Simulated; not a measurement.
# Nb6In2, r2SCAN: a self-consistent calculation at fixed positions

Program: an electronic-structure code (development build), plane waves with its own PAW datasets. The cell matches entry 1538629 of the Crystallography Open Database, at 1.008 times its volume per atom.

## Input

Lengths are in Å, energies in eV and positions fractional. Keys for the starting density, mixing and convergence are left out.

```yaml
crystal:
  lattice:
    - [5.316387, 0.0, 0.0]
    - [0.0, 5.316387, 0.0]
    - [0.0, 0.0, 5.316387]
  atoms:
    - { symbol: Nb, position: [0.25, 0.0, 0.5] }
    - { symbol: Nb, position: [0.5, 0.75, 0.0] }
    - { symbol: Nb, position: [0.75, 0.0, 0.5] }
    - { symbol: Nb, position: [0.5, 0.25, 0.0] }
    - { symbol: Nb, position: [0.0, 0.5, 0.75] }
    - { symbol: Nb, position: [0.0, 0.5, 0.25] }
    - { symbol: In, position: [0.0, 0.0, 0.0] }
    - { symbol: In, position: [0.5, 0.5, 0.5] }
kpoints:
  mp_grid: { grid: [4, 4, 4], shift: [0.0, 0.0, 0.0] }
magnetization:
  spin_polarized: false
scf:
  occupations: { method: fermi_dirac, width: 0.0295 }
  lower_state_search: "off"
hamiltonian:
  pseudopotentials: { kind: paw }
  xc: r2scan
basis:
  ecutwfc: 500
```

## Result

- Free energy: -38605.8468 eV per cell, -4825.7308 eV per atom (its zero depends on the PAW datasets)
- Energy extrapolated to zero smearing: -38605.8321 eV per cell
- Valence electrons: 104
- k-points at the start of the run: 10
- Spin: not polarised

Electrons near each atom are the smooth valence density's integral over a sphere (radii in Å: Nb 1.40, In 1.40). The spheres may overlap, only waves up to 11 Å⁻¹ are summed, and the values aren't ionic charges.

| Atom | Electrons |
|---|---|
| Nb 1 | 11.36 |
| Nb 2 | 11.36 |
| Nb 3 | 11.36 |
| Nb 4 | 11.36 |
| Nb 5 | 11.36 |
| Nb 6 | 11.36 |
| In 7 | 11.84 |
| In 8 | 11.84 |

Long-wave Fourier components of the smooth valence density, as its integral over the cell times exp(-iG·r), in electrons:

| h k l | d, Å | Re | Im |
|---|---|---|---|
| 0 1 1 | 3.759 | 1.20 | 0.00 |
| 0 1 -1 | 3.759 | 1.20 | 0.00 |
| 1 0 1 | 3.759 | 1.20 | 0.00 |
| 1 0 -1 | 3.759 | 1.20 | 0.00 |
| 1 1 0 | 3.759 | 1.20 | 0.00 |
| 1 -1 0 | 3.759 | 1.20 | 0.00 |
| 0 0 2 | 2.658 | 25.1 | 0.00 |
| 0 2 0 | 2.658 | 25.1 | 0.00 |
| 2 0 0 | 2.658 | 25.1 | 0.00 |
| 0 1 2 | 2.378 | 19.7 | 0.00 |
| 0 1 -2 | 2.378 | 19.7 | 0.00 |
| 0 2 1 | 2.378 | -19.7 | 0.00 |
| 0 2 -1 | 2.378 | -19.7 | 0.00 |
| 1 0 2 | 2.378 | -19.7 | 0.00 |

This state isn't known to be the ground state.
